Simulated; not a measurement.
# Tl4Se4, Hartree-Fock: a self-consistent calculation at fixed positions

Program: an electronic-structure code (development build), plane waves with its own PAW datasets. The cell matches entry 1523293 of the Crystallography Open Database, at 0.975 times its volume per atom.

## Input

Lengths are in Å, energies in eV and positions fractional. Keys for the starting density, mixing and convergence are left out.

```yaml
crystal:
  lattice:
    - [-3.975993, 3.975993, 3.455941]
    - [3.975993, -3.975993, 3.455941]
    - [3.975993, 3.975993, -3.455941]
  atoms:
    - { symbol: Tl, position: [0.25, 0.25, 0.0] }
    - { symbol: Tl, position: [0.75, 0.75, 0.0] }
    - { symbol: Tl, position: [0.75, 0.25, 0.5] }
    - { symbol: Tl, position: [0.25, 0.75, 0.5] }
    - { symbol: Se, position: [0.6784, 0.1784, 0.8568] }
    - { symbol: Se, position: [0.1784, 0.3216, 0.5] }
    - { symbol: Se, position: [0.3216, 0.8216, 0.1432] }
    - { symbol: Se, position: [0.8216, 0.6784, 0.5] }
kpoints:
  mp_grid: { grid: [2, 2, 2], shift: [0, 0, 0] }
magnetization:
  spin_polarized: false
scf:
  occupations: { method: fermi_dirac }
hamiltonian:
  pseudopotentials: { kind: paw }
  xc: hf
basis:
  ecutwfc: 420
```

## Result

The hybrid ran on the mesh above. Its free energy and density were then corrected to a 4×4×3 mesh, by adding the change that a PBE run showed between the two meshes.

- Free energy: -66965.3242 eV per cell, -8370.6655 eV per atom (its zero depends on the PAW datasets)
- Valence electrons: 116
- k-points at the start of the run: 4
- Spin: not polarised

Electrons near each atom are the smooth valence density's integral over a sphere (radii in Å: Tl 1.40, Se 1.40). The spheres may overlap, only waves up to 11 Å⁻¹ are summed, and the values aren't ionic charges.

| Atom | Electrons |
|---|---|
| Tl 1 | 11.13 |
| Tl 2 | 11.13 |
| Tl 3 | 11.23 |
| Tl 4 | 11.23 |
| Se 5 | 15.06 |
| Se 6 | 15.06 |
| Se 7 | 15.06 |
| Se 8 | 15.06 |

Long-wave Fourier components of the smooth valence density, as its integral over the cell times exp(-iG·r), in electrons:

| h k l | d, Å | Re | Im |
|---|---|---|---|
| 0 0 1 | 5.623 | -10.6 | 0.00 |
| 1 -1 0 | 5.623 | -10.6 | 0.00 |
| 1 -1 1 | 3.976 | 3.50 | 0.00 |
| 1 -1 -1 | 3.976 | 3.50 | 0.00 |
| 1 1 -1 | 3.456 | 16.3 | 0.00 |
| 1 0 1 | 3.162 | -31.9 | 0.00 |
| 0 1 1 | 3.162 | 31.9 | 0.00 |
| 0 1 -2 | 3.162 | -31.9 | 0.00 |
| 1 0 -2 | 3.162 | 31.9 | 0.00 |
| 2 -1 0 | 3.162 | 31.9 | 0.00 |
| 1 -2 0 | 3.162 | -31.9 | 0.00 |
| 1 -2 1 | 3.162 | 31.9 | 0.00 |
| 2 -1 -1 | 3.162 | -31.9 | 0.00 |
| 0 2 -1 | 2.944 | -8.26 | 0.00 |

This state isn't known to be the ground state.
